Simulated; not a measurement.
# NaNbO3, PBE +U: a self-consistent calculation at fixed positions

Program: an electronic-structure code (development build), plane waves with its own PAW datasets. The cell is strained, with displaced atoms. It was generated, and needn't be a real material.

## Input

Lengths are in Å, energies in eV and positions fractional. Keys for the starting density, mixing and convergence are left out.

```yaml
crystal:
  lattice:
    - [3.874955, -0.044169, -0.050063]
    - [-0.044169, 3.885893, -0.02281]
    - [-0.050063, -0.02281, 4.013323]
  atoms:
    - { symbol: Na, position: [0.015655, 0.000279, 0.016236] }
    - { symbol: Nb, position: [0.493061, 0.506943, 0.497661] }
    - { symbol: O, position: [0.498234, 0.472649, 0.016996] }
    - { symbol: O, position: [0.993508, 0.493035, 0.499133] }
    - { symbol: O, position: [0.493955, 0.98984, 0.498553] }
kpoints:
  mp_grid: { grid: [5, 5, 5], shift: [0.5, 0.5, 0.0] }
magnetization:
  spin_polarized: false
scf:
  occupations: { method: gaussian, width: 0.0369 }
hamiltonian:
  pseudopotentials: { kind: paw }
  xc: pbe
  hubbard:
    projectors: all-electron-ortho-atomic
    sites: [{ species: Nb, l: d, u: 1.39, j: 0.43 }]
    double_counting: amf
basis:
  ecutwfc: 420
```

## Result

- Free energy: -7745.8441 eV per cell, -1549.1688 eV per atom (its zero depends on the PAW datasets)
- Energy extrapolated to zero smearing: -7745.8441 eV per cell
- Valence electrons: 40
- k-points at the start of the run: 63
- Spin: not polarised

Electrons near each atom are the smooth valence density's integral over a sphere (radii in Å: Na 1.40, Nb 1.40, O 0.95). The spheres may overlap, only waves up to 11 Å⁻¹ are summed, and the values aren't ionic charges.

| Atom | Electrons |
|---|---|
| Na 1 | 8.23 |
| Nb 2 | 12.28 |
| O 3 | 5.75 |
| O 4 | 5.81 |
| O 5 | 5.81 |

Eigenvalues of the Hubbard occupation matrices (for one spin):

- Nb 2 4d: 0.29 0.29 0.29 0.35 0.36

Long-wave Fourier components of the smooth valence density, as the integral over the cell of the density times exp(-iG·r), in electrons:

| h k l | d, Å | Re | Im |
|---|---|---|---|
| 0 0 1 | 4.012 | -6.41 | -1.53 |
| 0 1 0 | 3.885 | -6.10 | -0.42 |
| 1 0 0 | 3.873 | -6.19 | -1.13 |
| 1 0 -1 | 2.823 | 8.33 | -0.36 |
| 0 1 -1 | 2.808 | 8.40 | -1.02 |
| 1 -1 0 | 2.775 | 8.07 | -0.63 |
| 0 1 1 | 2.774 | 8.17 | -1.24 |
| 1 0 1 | 2.752 | 8.02 | -0.50 |
| 1 1 0 | 2.712 | 7.97 | -0.68 |
| 1 -1 -1 | 2.293 | 11.9 | -0.66 |
| 1 1 -1 | 2.275 | 11.7 | 1.74 |
| 1 -1 1 | 2.272 | 11.6 | -2.64 |
| 1 1 1 | 2.220 | 11.5 | -0.26 |
| 0 0 2 | 2.006 | 18.2 | -1.55 |

This state isn't known to be the ground state.
